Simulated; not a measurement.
# La4Sb4Au3Pd, r2SCAN: a self-consistent calculation at fixed positions

Program: an electronic-structure code (development build), plane waves with its own PAW datasets. The cell is a crystal's, with a point defect. It was generated, and needn't be a real material.

## Input

Lengths are in Å, energies in eV and positions fractional. Keys for the starting density, mixing and convergence are left out.

```yaml
crystal:
  lattice:
    - [2.35845, 3.864562, -0.148881]
    - [-2.369011, 3.870654, -0.122751]
    - [-0.094817, -0.569082, 16.929312]
  atoms:
    - { symbol: La, position: [0.020743, 0.975186, 0.997649] }
    - { symbol: La, position: [0.008882, 0.982627, 0.495809] }
    - { symbol: Sb, position: [0.311559, 0.32493, 0.113794] }
    - { symbol: Sb, position: [0.668377, 0.668152, 0.61992] }
    - { symbol: Sb, position: [0.32672, 0.3528, 0.380199] }
    - { symbol: Sb, position: [0.655204, 0.695811, 0.88751] }
    - { symbol: Au, position: [0.324318, 0.341623, 0.654231] }
    - { symbol: Pd, position: [0.651208, 0.694615, 0.158828] }
    - { symbol: Au, position: [0.372548, 0.304508, 0.844609] }
    - { symbol: Au, position: [0.609919, 0.699126, 0.349898] }
    - { symbol: La, position: [0.984887, 0.031536, 0.250067] }
    - { symbol: La, position: [0.990692, 0.996043, 0.757289] }
kpoints:
  mp_grid: { grid: [5, 5, 1], shift: [0.0, 0.5, 0.0] }
magnetization:
  spin_polarized: false
scf:
  occupations: { method: fermi_dirac }
  lower_state_search: "off"
hamiltonian:
  pseudopotentials: { kind: paw }
  xc: r2scan
basis:
  ecutwfc: 500
```

## Result

- Free energy: -97543.8118 eV per cell, -8128.6510 eV per atom (its zero depends on the PAW datasets)
- Energy extrapolated to zero smearing: -97543.7417 eV per cell
- Valence electrons: 179
- k-points at the start of the run: 13
- Spin: not polarised

Electrons near each atom are the smooth valence density's integral over a sphere (radii in Å: La 1.40, Sb 1.40, Au 1.40, Pd 1.40). The spheres may overlap, only waves up to 11 Å⁻¹ are summed, and the values aren't ionic charges.

| Atom | Electrons |
|---|---|
| La 1 | 8.19 |
| La 2 | 8.14 |
| Sb 3 | 13.27 |
| Sb 4 | 13.28 |
| Sb 5 | 13.37 |
| Sb 6 | 13.37 |
| Au 7 | 18.00 |
| Pd 8 | 17.36 |
| Au 9 | 18.07 |
| Au 10 | 18.07 |
| La 11 | 8.22 |
| La 12 | 8.24 |

Long-wave Fourier components of the smooth valence density, as its integral over the cell times exp(-iG·r), in electrons:

| h k l | d, Å | Re | Im |
|---|---|---|---|
| 0 0 1 | 16.898 | -0.14 | 0.62 |
| 0 0 2 | 8.449 | -19.7 | 2.87 |
| 0 0 3 | 5.633 | 1.39 | -0.20 |
| 0 0 4 | 4.224 | -61.5 | 2.02 |
| 0 1 0 | 4.037 | -19.2 | 3.17 |
| 1 0 0 | 4.026 | -33.0 | -4.08 |
| 1 0 -1 | 3.957 | -10.5 | 0.58 |
| 0 1 -1 | 3.950 | -12.2 | -0.39 |
| 0 1 1 | 3.904 | 20.6 | -2.40 |
| 1 0 1 | 3.877 | 10.9 | 1.91 |
| 1 1 0 | 3.861 | -27.2 | 0.66 |
| 1 1 -1 | 3.821 | 14.8 | 1.35 |
| 1 1 1 | 3.709 | -20.8 | 0.21 |
| 1 0 -2 | 3.700 | 10.5 | 5.65 |

This state isn't known to be the ground state.
